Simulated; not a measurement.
# Y2F2O2, PBE: a self-consistent calculation at fixed positions

Program: an electronic-structure code (development build), plane waves with its own PAW datasets. The cell is strained, with displaced atoms. It was generated, and needn't be a real material.

## Input

Lengths are in Å, energies in eV and positions fractional. Keys for the starting density, mixing and convergence are left out.

```yaml
crystal:
  lattice:
    - [3.692663, 0.003597, -0.006753]
    - [-1.843217, 3.185019, 0.005287]
    - [-1.856492, 1.064132, 6.26335]
  atoms:
    - { symbol: "Y", position: [0.285653, 0.828294, 0.707828] }
    - { symbol: "Y", position: [0.723122, 0.248774, 0.286124] }
    - { symbol: F, position: [0.355871, 0.609343, 0.11689] }
    - { symbol: F, position: [0.605165, 0.386327, 0.857317] }
    - { symbol: O, position: [0.053913, 0.870965, 0.337227] }
    - { symbol: O, position: [0.883172, 0.092174, 0.697654] }
kpoints:
  mp_grid: { grid: [6, 6, 3], shift: [0.0, 0.5, 0.0] }
magnetization:
  spin_polarized: false
scf:
  occupations: { method: fermi_dirac }
  lower_state_search: "off"
hamiltonian:
  pseudopotentials: { kind: paw }
  xc: pbe
basis:
  ecutwfc: 420
```

## Result

- Free energy: -10458.9921 eV per cell, -1743.1654 eV per atom (its zero depends on the PAW datasets)
- Energy extrapolated to zero smearing: -10458.9921 eV per cell
- Valence electrons: 48
- k-points at the start of the run: 54
- Spin: not polarised

Electrons near each atom are the smooth valence density's integral over a sphere (radii in Å: Y 1.40, F 0.96, O 0.95). The spheres may overlap, only waves up to 11 Å⁻¹ are summed, and the values aren't ionic charges.

| Atom | Electrons |
|---|---|
| Y 1 | 9.48 |
| Y 2 | 9.17 |
| F 3 | 6.76 |
| F 4 | 6.79 |
| O 5 | 5.82 |
| O 6 | 5.84 |

Long-wave Fourier components of the smooth valence density, as its integral over the cell times exp(-iG·r), in electrons:

| h k l | d, Å | Re | Im |
|---|---|---|---|
| 0 0 1 | 6.259 | 0.00 | 1.29 |
| 1 0 0 | 3.151 | -2.07 | 0.69 |
| 1 -1 -1 | 3.149 | 1.25 | 1.53 |
| 0 1 0 | 3.141 | 1.33 | 0.11 |
| 0 0 2 | 3.130 | -16.4 | 0.78 |
| 1 0 -1 | 3.029 | -8.56 | 0.70 |
| 1 -1 0 | 3.019 | -6.46 | -1.92 |
| 0 1 1 | 3.019 | -8.74 | 2.28 |
| 1 -1 -2 | 2.644 | -9.69 | -0.34 |
| 1 0 1 | 2.640 | -7.92 | -2.77 |
| 0 1 -1 | 2.635 | -9.89 | -3.11 |
| 1 0 -2 | 2.438 | 5.77 | -3.53 |
| 0 1 2 | 2.431 | 0.96 | 1.51 |
| 1 -1 1 | 2.428 | 2.15 | 2.16 |

This state isn't known to be the ground state.
